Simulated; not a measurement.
# Ta2O6Ag2, r2SCAN: a self-consistent calculation at fixed positions

Program: an electronic-structure code (development build), plane waves with its own PAW datasets. The cell is disordered. It was generated, and needn't be a real material.

## Input

Lengths are in Å, energies in eV and positions fractional. Keys for the starting density, mixing and convergence are left out.

```yaml
crystal:
  lattice:
    - [5.166998, 0.397404, -0.148092]
    - [0.38626, 4.853642, 0.281592]
    - [-0.286258, 0.346951, 5.134713]
  atoms:
    - { symbol: Ta, position: [0.872453, 0.730798, 0.139977] }
    - { symbol: Ta, position: [0.070043, 0.218454, 0.559938] }
    - { symbol: O, position: [0.603312, 0.334549, 0.353125] }
    - { symbol: O, position: [0.569479, 0.467537, 0.942631] }
    - { symbol: O, position: [0.549567, 0.270817, 0.683202] }
    - { symbol: O, position: [0.342816, 0.633523, 0.129885] }
    - { symbol: O, position: [0.102298, 0.72233, 0.70184] }
    - { symbol: O, position: [0.894362, 0.222255, 0.033097] }
    - { symbol: Ag, position: [0.486994, 0.7336, 0.526954] }
    - { symbol: Ag, position: [0.340243, 0.133372, 0.090714] }
kpoints:
  mp_grid: { grid: [4, 4, 4], shift: [0.0, 0.0, 0.5] }
magnetization:
  spin_polarized: false
scf:
  occupations: { method: fermi_dirac }
  lower_state_search: "off"
hamiltonian:
  pseudopotentials: { kind: paw }
  xc: r2scan
basis:
  ecutwfc: 500
```

## Result

- Free energy: -38486.8937 eV per cell, -3848.6894 eV per atom (its zero depends on the PAW datasets)
- Energy extrapolated to zero smearing: -38486.8098 eV per cell
- Valence electrons: 100
- k-points at the start of the run: 32
- Spin: not polarised

Electrons near each atom are the smooth valence density's integral over a sphere (radii in Å: Ta 1.40, O 0.95, Ag 1.40). The spheres may overlap, only waves up to 11 Å⁻¹ are summed, and the values aren't ionic charges.

| Atom | Electrons |
|---|---|
| Ta 1 | 10.57 |
| Ta 2 | 10.56 |
| O 3 | 5.50 |
| O 4 | 5.51 |
| O 5 | 5.49 |
| O 6 | 5.51 |
| O 7 | 5.48 |
| O 8 | 5.51 |
| Ag 9 | 18.17 |
| Ag 10 | 18.16 |

Long-wave Fourier components of the smooth valence density, as its integral over the cell times exp(-iG·r), in electrons:

| h k l | d, Å | Re | Im |
|---|---|---|---|
| 1 0 0 | 5.098 | -17.9 | -9.50 |
| 0 0 1 | 5.092 | 1.68 | -7.40 |
| 0 1 0 | 4.776 | -2.32 | -2.71 |
| 1 1 0 | 3.813 | 2.13 | -12.7 |
| 1 0 -1 | 3.795 | 5.37 | -4.14 |
| 0 1 1 | 3.743 | 2.73 | -14.0 |
| 1 0 1 | 3.437 | 5.12 | 0.41 |
| 0 1 -1 | 3.271 | 4.82 | -8.09 |
| 1 -1 0 | 3.230 | 7.59 | -5.67 |
| 1 1 1 | 3.102 | -7.93 | 20.8 |
| 1 1 -1 | 3.005 | -8.42 | 2.99 |
| 1 -1 -1 | 2.939 | 9.71 | -16.4 |
| 1 -1 1 | 2.556 | -1.71 | -21.4 |
| 2 0 0 | 2.549 | 16.5 | 7.70 |

This state isn't known to be the ground state.
